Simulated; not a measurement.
# Tb2B2Pd6, PBE: a self-consistent calculation at fixed positions

Program: an electronic-structure code (development build), plane waves with its own PAW datasets. The cell is strained, with displaced atoms. It was generated, and needn't be a real material.

## Input

Lengths are in Å, energies in eV and positions fractional. Keys for the starting density, mixing and convergence are left out.

```yaml
crystal:
  lattice:
    - [8.227269, 0.003478, 0.017101]
    - [0.001739, 4.130246, 0.002074]
    - [0.00855, 0.002074, 4.134718]
  atoms:
    - { symbol: Tb, position: [0.998065, 0.986597, 0.987417] }
    - { symbol: Tb, position: [0.507554, 0.997254, 0.004997] }
    - { symbol: B, position: [0.252754, 0.521539, 0.518163] }
    - { symbol: B, position: [0.750316, 0.518399, 0.49399] }
    - { symbol: Pd, position: [0.006051, 0.487278, 0.492282] }
    - { symbol: Pd, position: [0.499289, 0.461605, 0.494252] }
    - { symbol: Pd, position: [0.25109, 0.011667, 0.495395] }
    - { symbol: Pd, position: [0.742456, 0.011635, 0.508826] }
    - { symbol: Pd, position: [0.248875, 0.49848, 0.000213] }
    - { symbol: Pd, position: [0.751272, 0.507914, 0.998221] }
kpoints:
  mp_grid: { grid: [3, 4, 4], shift: [0.5, 0.5, 0.5] }
magnetization:
  spin_polarized: true
scf:
  occupations: { method: fermi_dirac }
hamiltonian:
  pseudopotentials: { kind: paw }
  xc: pbe
basis:
  ecutwfc: 420
```

## Result

- Free energy: -62040.7531 eV per cell, -6204.0753 eV per atom (its zero depends on the PAW datasets)
- Energy extrapolated to zero smearing: -62040.4903 eV per cell
- Valence electrons: 152
- k-points at the start of the run: 24
- Spin: collinear
- Total spin moment of the cell: about 11.8 μB

Electrons near each atom are the smooth valence density's integral over a sphere (radii in Å: Tb 1.40, B 1.15, Pd 1.40). The spheres may overlap, only waves up to 11 Å⁻¹ are summed, and the values aren't ionic charges. The spin moments are the program's own, from other spheres that don't overlap.

| Atom | Electrons | Spin moment, μB |
|---|---|---|
| Tb 1 | 16.91 | 5.78 |
| Tb 2 | 16.94 | 5.78 |
| B 3 | 3.55 | 0.01 |
| B 4 | 3.46 | 0.01 |
| Pd 5 | 17.71 | 0.01 |
| Pd 6 | 17.76 | 0.01 |
| Pd 7 | 17.72 | 0.01 |
| Pd 8 | 17.75 | 0.01 |
| Pd 9 | 17.71 | 0.01 |
| Pd 10 | 17.73 | 0.01 |

Long-wave Fourier components of the smooth valence density, as its integral over the cell times exp(-iG·r), in electrons:

| h k l | d, Å | Re | Im |
|---|---|---|---|
| 1 0 0 | 8.227 | -0.70 | 0.30 |
| 0 0 1 | 4.135 | -3.97 | 0.15 |
| 0 1 0 | 4.130 | -3.60 | -4.07 |
| 2 0 0 | 4.114 | -4.01 | -3.00 |
| 1 0 1 | 3.700 | -0.08 | 2.66 |
| 1 1 0 | 3.692 | -2.12 | 4.45 |
| 1 -1 0 | 3.690 | -0.44 | -1.73 |
| 1 0 -1 | 3.688 | 1.98 | 0.11 |
| 0 1 1 | 2.924 | 1.78 | 8.13 |
| 2 0 1 | 2.922 | 2.24 | -0.10 |
| 0 1 -1 | 2.921 | 2.21 | 4.99 |
| 2 1 0 | 2.916 | 2.63 | -2.69 |
| 2 -1 0 | 2.913 | 2.90 | 0.62 |
| 2 0 -1 | 2.910 | 2.30 | 1.80 |

This state isn't known to be the ground state. An open f shell has many self-consistent states, and a run often ends in a higher one.
